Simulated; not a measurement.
# Ag2MoMgC6, PBE: a self-consistent calculation at fixed positions

Program: an electronic-structure code (development build), plane waves with its own PAW datasets. The cell is a known structure type with other elements put in, at an estimated volume. It was generated, and needn't be a real material.

## Input

Lengths are in Å, energies in eV and positions fractional. Keys for the starting density, mixing and convergence are left out.

```yaml
crystal:
  lattice:
    - [0.000345, 5.192153, 0.0]
    - [5.192657, 0.0, 0.0]
    - [2.594715, 2.59548, -3.693551]
  atoms:
    - { symbol: Ag, position: [0.2477, 0.7505, 0.5028] }
    - { symbol: Ag, position: [0.7523, 0.2495, 0.4972] }
    - { symbol: Mo, position: [0.0, 0.0, 0.0] }
    - { symbol: Mg, position: [0.5, 0.5, 0.0] }
    - { symbol: C, position: [0.25133, 0.23293, 0.51034] }
    - { symbol: C, position: [0.74867, 0.76707, 0.48966] }
    - { symbol: C, position: [0.20984, 0.26875, 0.009] }
    - { symbol: C, position: [0.79016, 0.73125, 0.991] }
    - { symbol: C, position: [0.27428, 0.78411, 0.98446] }
    - { symbol: C, position: [0.72572, 0.21589, 0.01554] }
kpoints:
  mp_grid: { grid: [4, 4, 5], shift: [0.0, 0.0, 0.0] }
magnetization:
  spin_polarized: false
scf:
  occupations: { method: fermi_dirac }
  lower_state_search: "off"
hamiltonian:
  pseudopotentials: { kind: paw }
  xc: pbe
basis:
  ecutwfc: 420
```

## Result

- Free energy: -23535.3295 eV per cell, -2353.5330 eV per atom (its zero depends on the PAW datasets)
- Energy extrapolated to zero smearing: -23535.2372 eV per cell
- Valence electrons: 86
- k-points at the start of the run: 42
- Spin: not polarised

Electrons near each atom are the smooth valence density's integral over a sphere (radii in Å: Ag 1.40, Mo 1.40, Mg 1.40, C 1.06). The spheres may overlap, only waves up to 11 Å⁻¹ are summed, and the values aren't ionic charges.

| Atom | Electrons |
|---|---|
| Ag 1 | 18.05 |
| Ag 2 | 18.05 |
| Mo 3 | 15.47 |
| Mg 4 | 11.54 |
| C 5 | 3.81 |
| C 6 | 3.81 |
| C 7 | 3.83 |
| C 8 | 3.83 |
| C 9 | 3.82 |
| C 10 | 3.82 |

Long-wave Fourier components of the smooth valence density, as its integral over the cell times exp(-iG·r), in electrons:

| h k l | d, Å | Re | Im |
|---|---|---|---|
| 0 1 0 | 4.249 | 3.18 | 0.00 |
| 1 0 0 | 4.248 | 2.84 | 0.00 |
| 1 0 1 | 4.247 | 3.24 | 0.00 |
| 0 1 1 | 4.247 | 0.63 | 0.00 |
| 0 0 1 | 3.694 | -5.82 | 0.00 |
| 1 1 1 | 3.672 | -5.97 | 0.00 |
| 1 -1 0 | 3.671 | -6.17 | 0.00 |
| 1 1 0 | 2.605 | 31.8 | 0.00 |
| 1 -1 1 | 2.604 | 31.9 | 0.00 |
| 1 -1 -1 | 2.604 | 31.7 | 0.00 |
| 1 1 2 | 2.603 | 32.0 | 0.00 |
| 0 2 1 | 2.596 | 32.2 | 0.00 |
| 2 0 1 | 2.596 | 32.4 | 0.00 |
| 0 1 -1 | 2.225 | -0.33 | 0.00 |

This state isn't known to be the ground state.
